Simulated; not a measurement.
# Sc4Sn2Zn10, a composed functional: a self-consistent calculation at fixed positions

Program: an electronic-structure code (development build), plane waves with its own PAW datasets. The cell is a known structure type with other elements put in, then strained and with its atoms displaced. It was generated, and needn't be a real material.

## Input

Lengths are in Å, energies in eV and positions fractional. Keys for the starting density, mixing and convergence are left out.

```yaml
crystal:
  lattice:
    - [4.383395, -0.017152, -0.065699]
    - [2.22352, -7.670057, 0.003063]
    - [0.133867, 0.039441, -8.661027]
  atoms:
    - { symbol: Sc, position: [0.736793, 0.404711, 0.744725] }
    - { symbol: Sc, position: [0.203002, 0.623924, 0.246693] }
    - { symbol: Sc, position: [0.969918, 0.998376, 0.002465] }
    - { symbol: Sc, position: [0.958507, 0.984044, 0.48686] }
    - { symbol: Sn, position: [0.448613, 0.088233, 0.750097] }
    - { symbol: Sn, position: [0.543427, 0.864606, 0.245281] }
    - { symbol: Zn, position: [0.209617, 0.630365, 0.892429] }
    - { symbol: Zn, position: [0.833167, 0.38075, 0.393444] }
    - { symbol: Zn, position: [0.821763, 0.359211, 0.10445] }
    - { symbol: Zn, position: [0.202204, 0.604972, 0.622435] }
    - { symbol: Zn, position: [0.34232, 0.307794, 0.979106] }
    - { symbol: Zn, position: [0.643297, 0.692277, 0.489232] }
    - { symbol: Zn, position: [0.632917, 0.698149, 0.017178] }
    - { symbol: Zn, position: [0.28163, 0.325431, 0.525203] }
    - { symbol: Zn, position: [0.599924, 0.791521, 0.731883] }
    - { symbol: Zn, position: [0.384538, 0.224379, 0.255415] }
kpoints:
  mp_grid: { grid: [4, 3, 2], shift: [0.5, 0.0, 0.5] }
magnetization:
  spin_polarized: false
scf:
  occupations: { method: cold, width: 0.0285 }
  lower_state_search: "off"
hamiltonian:
  pseudopotentials: { kind: paw }
  xc: { exchange: { pbe: 0.77, slater: 0.23 }, correlation: lyp }
basis:
  ecutwfc: 420
```

## Result

- Free energy: -53382.9405 eV per cell, -3336.4338 eV per atom (its zero depends on the PAW datasets)
- Energy extrapolated to zero smearing: -53382.9397 eV per cell
- Valence electrons: 192
- k-points at the start of the run: 12
- Spin: not polarised

Electrons near each atom are the smooth valence density's integral over a sphere (radii in Å: Sc 1.40, Sn 1.40, Zn 1.40). The spheres may overlap, only waves up to 11 Å⁻¹ are summed, and the values aren't ionic charges.

| Atom | Electrons |
|---|---|
| Sc 1 | 9.50 |
| Sc 2 | 9.55 |
| Sc 3 | 9.38 |
| Sc 4 | 9.35 |
| Sn 5 | 12.57 |
| Sn 6 | 12.62 |
| Zn 7 | 11.53 |
| Zn 8 | 11.50 |
| Zn 9 | 11.43 |
| Zn 10 | 11.59 |
| Zn 11 | 11.52 |
| Zn 12 | 11.67 |
| Zn 13 | 11.63 |
| Zn 14 | 11.60 |
| Zn 15 | 11.69 |
| Zn 16 | 11.36 |

Long-wave Fourier components of the smooth valence density, as its integral over the cell times exp(-iG·r), in electrons:

| h k l | d, Å | Re | Im |
|---|---|---|---|
| 0 0 1 | 8.658 | -0.58 | 1.28 |
| 0 1 0 | 7.661 | -20.3 | 4.47 |
| 0 1 -1 | 5.764 | 11.2 | -0.17 |
| 0 1 1 | 5.711 | -5.95 | -1.71 |
| 0 0 2 | 4.329 | 5.12 | -3.46 |
| 1 1 0 | 4.222 | -18.3 | -1.89 |
| 1 0 0 | 4.204 | -23.5 | -1.81 |
| 1 1 1 | 3.836 | -2.26 | 1.39 |
| 0 2 0 | 3.830 | -23.4 | 5.90 |
| 1 0 1 | 3.830 | 2.23 | -6.62 |
| 0 1 -2 | 3.784 | -12.3 | -4.42 |
| 1 1 -1 | 3.756 | 14.7 | 1.53 |
| 0 1 2 | 3.754 | -9.16 | -0.99 |
| 1 0 -1 | 3.735 | -8.83 | 5.10 |

This state isn't known to be the ground state.
